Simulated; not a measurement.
# Y2Si2O7, r2SCAN: a self-consistent calculation at fixed positions

Program: an electronic-structure code (development build), plane waves with its own PAW datasets. The cell is a known structure type with other elements put in, then strained and with its atoms displaced. It was generated, and needn't be a real material.

## Input

Lengths are in Å, energies in eV and positions fractional. Keys for the starting density, mixing and convergence are left out.

```yaml
crystal:
  lattice:
    - [3.343109, 4.357544, -0.017669]
    - [3.375762, -4.38257, 0.003915]
    - [0.98467, 0.00755, -4.533427]
  atoms:
    - { symbol: "Y", position: [0.295572, 0.666391, 0.004417] }
    - { symbol: "Y", position: [0.688306, 0.308322, 0.00522] }
    - { symbol: Si, position: [0.228512, 0.218071, 0.571036] }
    - { symbol: Si, position: [0.774502, 0.779433, 0.407432] }
    - { symbol: O, position: [0.009516, 0.01976, 0.50703] }
    - { symbol: O, position: [0.390681, 0.385567, 0.275008] }
    - { symbol: O, position: [0.602489, 0.623806, 0.720619] }
    - { symbol: O, position: [0.389397, 0.085442, 0.780074] }
    - { symbol: O, position: [0.908817, 0.601821, 0.211825] }
    - { symbol: O, position: [0.606822, 0.911932, 0.222139] }
    - { symbol: O, position: [0.091313, 0.39636, 0.78089] }
kpoints:
  mp_grid: { grid: [4, 4, 4], shift: [0.0, 0.0, 0.5] }
magnetization:
  spin_polarized: false
scf:
  occupations: { method: fermi_dirac }
  lower_state_search: "off"
hamiltonian:
  pseudopotentials: { kind: paw }
  xc: r2scan
basis:
  ecutwfc: 500
```

## Result

- Free energy: -12996.3607 eV per cell, -1181.4873 eV per atom (its zero depends on the PAW datasets)
- Energy extrapolated to zero smearing: -12996.3607 eV per cell
- Valence electrons: 72
- k-points at the start of the run: 32
- Spin: not polarised

Electrons near each atom are the smooth valence density's integral over a sphere (radii in Å: Y 1.40, Si 1.40, O 0.95). The spheres may overlap, only waves up to 11 Å⁻¹ are summed, and the values aren't ionic charges.

| Atom | Electrons |
|---|---|
| Y 1 | 9.35 |
| Y 2 | 9.21 |
| Si 3 | 7.92 |
| Si 4 | 6.80 |
| O 5 | 6.04 |
| O 6 | 6.05 |
| O 7 | 5.97 |
| O 8 | 5.91 |
| O 9 | 5.93 |
| O 10 | 5.94 |
| O 11 | 5.91 |

Long-wave Fourier components of the smooth valence density, as the integral over the cell of the density times exp(-iG·r), in electrons:

| h k l | d, Å | Re | Im |
|---|---|---|---|
| 0 1 0 | 5.269 | -8.13 | -0.98 |
| 1 0 0 | 5.227 | -7.26 | -0.95 |
| 0 0 1 | 4.531 | 8.61 | -0.34 |
| 1 -1 0 | 4.370 | 2.22 | 1.17 |
| 0 1 1 | 3.765 | -4.28 | 0.92 |
| 1 0 1 | 3.763 | -0.91 | 0.55 |
| 1 1 0 | 3.281 | -3.84 | 0.30 |
| 0 1 -1 | 3.180 | -13.9 | -0.30 |
| 1 0 -1 | 3.163 | -13.2 | -0.14 |
| 1 -1 1 | 3.153 | -17.9 | -0.06 |
| 1 -1 -1 | 3.138 | -16.5 | -0.72 |
| 1 1 1 | 2.978 | 14.6 | 2.25 |
| 1 -2 0 | 2.671 | 6.72 | -0.52 |
| 2 -1 0 | 2.655 | 4.53 | -0.41 |

This state isn't known to be the ground state.
